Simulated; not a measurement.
# Sn2Y2Au2Pb2Te2, r2SCAN: a self-consistent calculation at fixed positions

Program: an electronic-structure code (development build), plane waves with its own PAW datasets. The cell is a stack of two films. It was generated, and needn't be a real material.

## Input

Lengths are in Å, energies in eV and positions fractional. Keys for the starting density, mixing and convergence are left out.

```yaml
crystal:
  lattice:
    - [4.558434, 0.080088, -0.033296]
    - [2.209858, -3.903176, -0.035976]
    - [-0.113245, 0.075908, 15.543337]
  atoms:
    - { symbol: Sn, position: [0.601386, 0.445867, 0.157646] }
    - { symbol: Sn, position: [0.289882, 0.140727, 0.402506] }
    - { symbol: "Y", position: [0.934953, 0.803767, 0.0554] }
    - { symbol: "Y", position: [0.861913, 0.85346, 0.285951] }
    - { symbol: Au, position: [0.547729, 0.467299, 0.452463] }
    - { symbol: Au, position: [0.244913, 0.123557, 0.207966] }
    - { symbol: Pb, position: [0.230445, 0.796466, 0.582771] }
    - { symbol: Pb, position: [0.560801, 0.157392, 0.815325] }
    - { symbol: Te, position: [0.942689, 0.499075, 0.700465] }
    - { symbol: Te, position: [0.28292, 0.840929, 0.92655] }
kpoints:
  mp_grid: { grid: [5, 5, 2], shift: [0.5, 0.5, 0.0] }
magnetization:
  spin_polarized: false
scf:
  occupations: { method: fermi_dirac, width: 0.0548 }
  lower_state_search: "off"
hamiltonian:
  pseudopotentials: { kind: paw }
  xc: r2scan
basis:
  ecutwfc: 500
```

## Result

- Free energy: -83958.5883 eV per cell, -8395.8588 eV per atom (its zero depends on the PAW datasets)
- Energy extrapolated to zero smearing: -83958.5657 eV per cell
- Valence electrons: 148
- k-points at the start of the run: 26
- Spin: not polarised

Electrons near each atom are the smooth valence density's integral over a sphere (radii in Å: Sn 1.40, Y 1.40, Au 1.40, Pb 1.40, Te 1.40). The spheres may overlap, only waves up to 11 Å⁻¹ are summed, and the values aren't ionic charges.

| Atom | Electrons |
|---|---|
| Sn 1 | 12.53 |
| Sn 2 | 12.49 |
| Y 3 | 8.91 |
| Y 4 | 8.93 |
| Au 5 | 18.08 |
| Au 6 | 18.09 |
| Pb 7 | 12.03 |
| Pb 8 | 11.96 |
| Te 9 | 14.15 |
| Te 10 | 14.30 |

Long-wave Fourier components of the smooth valence density, as its integral over the cell times exp(-iG·r), in electrons:

| h k l | d, Å | Re | Im |
|---|---|---|---|
| 0 0 1 | 15.541 | -6.22 | -15.7 |
| 0 0 2 | 7.771 | -7.94 | 0.86 |
| 0 0 3 | 5.181 | -18.0 | -2.48 |
| 1 0 0 | 4.006 | -12.3 | -19.1 |
| 0 1 0 | 3.941 | 2.11 | -1.41 |
| 1 0 -1 | 3.887 | 10.1 | -4.28 |
| 1 1 0 | 3.886 | 8.11 | -10.1 |
| 0 0 4 | 3.885 | -1.53 | 31.5 |
| 1 0 1 | 3.872 | 1.07 | 10.0 |
| 0 1 -1 | 3.830 | 27.0 | 15.3 |
| 0 1 1 | 3.811 | 3.67 | -1.13 |
| 1 1 -1 | 3.785 | 5.12 | 3.83 |
| 1 1 1 | 3.754 | -8.14 | 4.31 |
| 1 0 -2 | 3.572 | -16.5 | 10.1 |

This state isn't known to be the ground state.
